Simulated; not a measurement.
# Al3Si2Na2, a composed functional: a self-consistent calculation at fixed positions

Program: an electronic-structure code (development build), plane waves with its own PAW datasets. The cell is a known structure type with other elements put in, at an estimated volume. It was generated, and needn't be a real material.

## Input

Lengths are in Å, energies in eV and positions fractional. Keys for the starting density, mixing and convergence are left out.

```yaml
crystal:
  lattice:
    - [0.0, 3.975452, 0.0]
    - [4.995867, -1.987726, 0.0]
    - [1.219346, 0.0, -6.38356]
  atoms:
    - { symbol: Al, position: [0.3058, 0.6116, 0.8655] }
    - { symbol: Al, position: [0.6942, 0.3884, 0.1345] }
    - { symbol: Si, position: [0.0933, 0.1866, 0.3609] }
    - { symbol: Si, position: [0.9067, 0.8134, 0.6391] }
    - { symbol: Al, position: [0.0, 0.0, 0.0] }
    - { symbol: Na, position: [0.6195, 0.239, 0.6774] }
    - { symbol: Na, position: [0.3805, 0.761, 0.3226] }
kpoints:
  mp_grid: { grid: [3, 2, 2], shift: [0, 0, 0] }
magnetization:
  spin_polarized: false
scf:
  occupations: { method: fermi_dirac }
hamiltonian:
  pseudopotentials: { kind: paw }
  xc: { preset: r2scan0, exx: 0.252 }
basis:
  ecutwfc: 500
```

## Result

The hybrid ran on the mesh above. Its free energy and density were then corrected to a 5×4×3 mesh, by adding the change that an r2SCAN run showed between the two meshes.

- Free energy: -5874.1833 eV per cell, -839.1690 eV per atom (its zero depends on the PAW datasets)
- Valence electrons: 35
- k-points at the start of the run: 8
- Spin: not polarised

Electrons near each atom are the smooth valence density's integral over a sphere (radii in Å: Al 1.40, Si 1.40, Na 1.40). The spheres may overlap, only waves up to 11 Å⁻¹ are summed, and the values aren't ionic charges.

| Atom | Electrons |
|---|---|
| Al 1 | 2.07 |
| Al 2 | 2.07 |
| Si 3 | 3.41 |
| Si 4 | 3.41 |
| Al 5 | 1.96 |
| Na 6 | 8.47 |
| Na 7 | 8.47 |

Long-wave Fourier components of the smooth valence density, as its integral over the cell times exp(-iG·r), in electrons:

| h k l | d, Å | Re | Im |
|---|---|---|---|
| 0 0 1 | 6.384 | -6.25 | 0.00 |
| 0 1 0 | 4.907 | 2.17 | 0.00 |
| 0 1 1 | 4.300 | 7.50 | 0.00 |
| 1 0 0 | 3.685 | -7.36 | 0.00 |
| 1 -1 0 | 3.685 | -7.31 | 0.00 |
| 0 1 -1 | 3.579 | -10.8 | 0.00 |
| 1 0 1 | 3.293 | -5.31 | 0.00 |
| 1 -1 -1 | 3.293 | -5.30 | 0.00 |
| 0 0 2 | 3.192 | -8.49 | 0.00 |
| 1 0 -1 | 3.098 | 11.9 | 0.00 |
| 1 -1 1 | 3.098 | 11.9 | 0.00 |
| 0 1 2 | 2.939 | -9.31 | 0.00 |
| 1 1 0 | 2.526 | 7.92 | 0.00 |
| 1 -2 0 | 2.526 | 7.87 | 0.00 |

This state isn't known to be the ground state.
